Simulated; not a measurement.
# W2O4, a composed functional: a self-consistent calculation at fixed positions

Program: an electronic-structure code (development build), plane waves with its own PAW datasets. The cell matches entry 5910153 of the Crystallography Open Database, at 1.041 times its volume per atom.

## Input

Lengths are in Å, energies in eV and positions fractional. Keys for the starting density, mixing and convergence are left out.

```yaml
crystal:
  lattice:
    - [4.92599775, 0.0, 0.0]
    - [0.0, 4.92599775, 0.0]
    - [0.0, 0.0, 2.807616]
  atoms:
    - { symbol: W, position: [0.0, 0.0, 0.0] }
    - { symbol: W, position: [0.5, 0.5, 0.5] }
    - { symbol: O, position: [0.3, 0.3, 0.0] }
    - { symbol: O, position: [0.2, 0.8, 0.5] }
    - { symbol: O, position: [0.7, 0.7, 0.0] }
    - { symbol: O, position: [0.8, 0.2, 0.5] }
kpoints:
  mp_grid: { grid: [4, 4, 6], shift: [0.5, 0.5, 0.5] }
magnetization:
  spin_polarized: false
scf:
  occupations: { method: fermi_dirac }
  lower_state_search: "off"
hamiltonian:
  pseudopotentials: { kind: paw }
  xc: { exchange: { rpbe: 0.38, pbe: 0.62 }, correlation: pbe }
basis:
  ecutwfc: 420
```

## Result

- Free energy: -23051.9781 eV per cell, -3841.9963 eV per atom (its zero depends on the PAW datasets)
- Energy extrapolated to zero smearing: -23051.9165 eV per cell
- Valence electrons: 52
- k-points at the start of the run: 9
- Spin: not polarised

Electrons near each atom are the smooth valence density's integral over a sphere (radii in Å: W 1.40, O 0.95). The spheres may overlap, only waves up to 11 Å⁻¹ are summed, and the values aren't ionic charges.

| Atom | Electrons |
|---|---|
| W 1 | 13.09 |
| W 2 | 13.09 |
| O 3 | 5.83 |
| O 4 | 5.83 |
| O 5 | 5.83 |
| O 6 | 5.83 |

Long-wave Fourier components of the smooth valence density, as its integral over the cell times exp(-iG·r), in electrons:

| h k l | d, Å | Re | Im |
|---|---|---|---|
| 1 1 0 | 3.483 | 18.6 | 0.00 |
| 1 -1 0 | 3.483 | 18.6 | 0.00 |
| 0 2 0 | 2.463 | -0.98 | 0.00 |
| 2 0 0 | 2.463 | -0.98 | 0.00 |
| 0 1 1 | 2.439 | 6.41 | 0.00 |
| 0 1 -1 | 2.439 | 6.41 | 0.00 |
| 1 0 1 | 2.439 | 6.41 | 0.00 |
| 1 0 -1 | 2.439 | 6.41 | 0.00 |
| 1 2 0 | 2.203 | 7.75 | 0.00 |
| 1 -2 0 | 2.203 | -7.75 | 0.00 |
| 2 1 0 | 2.203 | 7.75 | 0.00 |
| 2 -1 0 | 2.203 | -7.75 | 0.00 |
| 1 1 1 | 2.186 | -12.2 | 0.00 |
| 1 1 -1 | 2.186 | -12.2 | 0.00 |

This state isn't known to be the ground state.
